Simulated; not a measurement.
# La2Mn2O2, PBEsol with spin-orbit coupling: a self-consistent calculation at fixed positions

Program: an electronic-structure code (development build), plane waves with its own PAW datasets. The cell is a known structure type with other elements put in, then strained and with its atoms displaced. It was generated, and needn't be a real material.

## Input

Lengths are in Å, energies in eV and positions fractional. Keys for the starting density, mixing and convergence are left out.

```yaml
crystal:
  lattice:
    - [2.061137, 3.63059, 0.00177]
    - [-2.066276, 3.633557, 0.015686]
    - [-0.02143, -2.404623, 6.915743]
  atoms:
    - { symbol: La, position: [0.261365, 0.230198, 0.725572] }
    - { symbol: La, position: [0.78191, 0.750753, 0.276656] }
    - { symbol: Mn, position: [0.395068, 0.370974, 0.110716], spin: 4.5, spin_axis: [0.4937, 0.86963, 0.00042] }
    - { symbol: Mn, position: [0.64564, 0.633293, 0.891661], spin: 4.5, spin_axis: [0.4937, 0.86963, 0.00042] }
    - { symbol: O, position: [0.146233, 0.115253, 0.382397] }
    - { symbol: O, position: [0.857471, 0.895712, 0.642227] }
kpoints:
  mp_grid: { grid: [5, 5, 3], shift: [0.5, 0.5, 0.0] }
magnetization:
  noncollinear: true
  spin_orbit: true
scf:
  occupations: { method: fermi_dirac, width: 0.1288 }
hamiltonian:
  pseudopotentials: { kind: paw_fr }
  xc: pbesol
basis:
  ecutwfc: 420
```

## Result

- Free energy: -21191.1930 eV per cell, -3531.8655 eV per atom (its zero depends on the PAW datasets)
- Energy extrapolated to zero smearing: -21191.0651 eV per cell
- Valence electrons: 64
- k-points at the start of the run: 75
- Spin: spinor wavefunctions
- Total spin moment of the cell: about (0.3, 0.3, 6.2) μB

Electrons near each atom are the smooth valence density's integral over a sphere (radii in Å: La 1.40, Mn 1.40, O 0.95). The spheres may overlap, only waves up to 11 Å⁻¹ are summed, and the values aren't ionic charges. The spin moments are the program's own, under a smooth weight round each atom that overlaps its neighbours', so an atom can show some of a neighbour's spin and they needn't add up to the total.

| Atom | Electrons | Spin moment (x, y, z), μB |
|---|---|---|
| La 1 | 8.56 | 0.00, 0.00, 0.06 |
| La 2 | 8.49 | 0.00, 0.00, 0.06 |
| Mn 3 | 14.55 | 0.15, 0.13, 2.72 |
| Mn 4 | 14.54 | 0.14, 0.13, 2.75 |
| O 5 | 5.58 | 0.00, 0.00, 0.07 |
| O 6 | 5.58 | 0.00, 0.00, 0.07 |

Long-wave Fourier components of the smooth valence density, as its integral over the cell times exp(-iG·r), in electrons:

| h k l | d, Å | Re | Im |
|---|---|---|---|
| 0 0 1 | 6.921 | 10.9 | 0.47 |
| 1 1 -1 | 3.575 | -7.35 | 2.26 |
| 0 1 0 | 3.543 | -7.14 | -0.02 |
| 1 0 0 | 3.532 | -9.18 | 1.87 |
| 0 0 2 | 3.461 | -5.51 | 0.14 |
| 1 1 0 | 3.433 | -11.1 | 0.89 |
| 1 0 -1 | 3.393 | -10.4 | 1.62 |
| 0 1 -1 | 3.385 | -11.7 | -0.68 |
| 1 1 -2 | 2.969 | -21.4 | 1.11 |
| 0 1 1 | 2.965 | -21.6 | 1.85 |
| 1 0 1 | 2.946 | -21.6 | 2.45 |
| 1 1 1 | 2.740 | 7.67 | -1.18 |
| 1 0 -2 | 2.719 | 5.64 | -2.39 |
| 0 1 -2 | 2.705 | 7.45 | -0.54 |

This state isn't known to be the ground state.
